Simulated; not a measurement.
# PbGeS4Cs2, a composed functional: a self-consistent calculation at fixed positions

Program: an electronic-structure code (development build), plane waves with its own PAW datasets. The cell is a known structure type with other elements put in, at an estimated volume. It was generated, and needn't be a real material.

## Input

Lengths are in Å, energies in eV and positions fractional. Keys for the starting density, mixing and convergence are left out.

```yaml
crystal:
  lattice:
    - [-3.688775, 3.688775, 4.388876]
    - [3.688775, -3.688775, 4.388876]
    - [3.688775, 3.688775, -4.388876]
  atoms:
    - { symbol: Pb, position: [0.0, 0.0, 0.0] }
    - { symbol: Ge, position: [0.5, 0.5, 0.0] }
    - { symbol: S, position: [0.4654, 0.4654, 0.606] }
    - { symbol: S, position: [0.5346, 0.1406, 0.0] }
    - { symbol: S, position: [0.8594, 0.8594, 0.394] }
    - { symbol: S, position: [0.1406, 0.5346, 0.0] }
    - { symbol: Cs, position: [0.75, 0.25, 0.5] }
    - { symbol: Cs, position: [0.25, 0.75, 0.5] }
kpoints:
  mp_grid: { grid: [3, 3, 4], shift: [0.5, 0.5, 0.5] }
magnetization:
  spin_polarized: false
scf:
  occupations: { method: fermi_dirac }
  lower_state_search: "off"
hamiltonian:
  pseudopotentials: { kind: paw }
  xc: { exchange: { rpbe: 0.69, slater: 0.31 }, correlation: pbesol }
basis:
  ecutwfc: 420
```

## Result

- Free energy: -30878.6639 eV per cell, -3859.8330 eV per atom (its zero depends on the PAW datasets)
- Energy extrapolated to zero smearing: -30878.5968 eV per cell
- Valence electrons: 70
- k-points at the start of the run: 12
- Spin: not polarised

Electrons near each atom are the smooth valence density's integral over a sphere (radii in Å: Pb 1.40, Ge 1.40, S 1.32, Cs 1.40). The spheres may overlap, only waves up to 11 Å⁻¹ are summed, and the values aren't ionic charges.

| Atom | Electrons |
|---|---|
| Pb 1 | 11.66 |
| Ge 2 | 12.60 |
| S 3 | 5.25 |
| S 4 | 5.25 |
| S 5 | 5.25 |
| S 6 | 5.25 |
| Cs 7 | 6.90 |
| Cs 8 | 6.90 |

Long-wave Fourier components of the smooth valence density, as its integral over the cell times exp(-iG·r), in electrons:

| h k l | d, Å | Re | Im |
|---|---|---|---|
| 0 1 0 | 5.648 | -4.36 | 0.00 |
| 0 1 -1 | 5.648 | -4.36 | 0.00 |
| 1 0 0 | 5.648 | -4.36 | 0.00 |
| 1 0 -1 | 5.648 | -4.36 | 0.00 |
| 1 -1 0 | 5.217 | 12.6 | 0.00 |
| 0 0 1 | 5.217 | 12.6 | 0.00 |
| 1 1 -1 | 4.389 | 3.12 | 0.00 |
| 1 -1 1 | 3.689 | 16.8 | 0.00 |
| 1 -1 -1 | 3.689 | 16.8 | 0.00 |
| 0 2 -1 | 3.358 | 25.2 | -10.1 |
| 1 1 0 | 3.358 | 25.2 | 10.1 |
| 1 1 -2 | 3.358 | 25.2 | 10.1 |
| 2 0 -1 | 3.358 | 25.2 | -10.1 |
| 1 -2 1 | 3.088 | -0.51 | -5.62 |

This state isn't known to be the ground state.
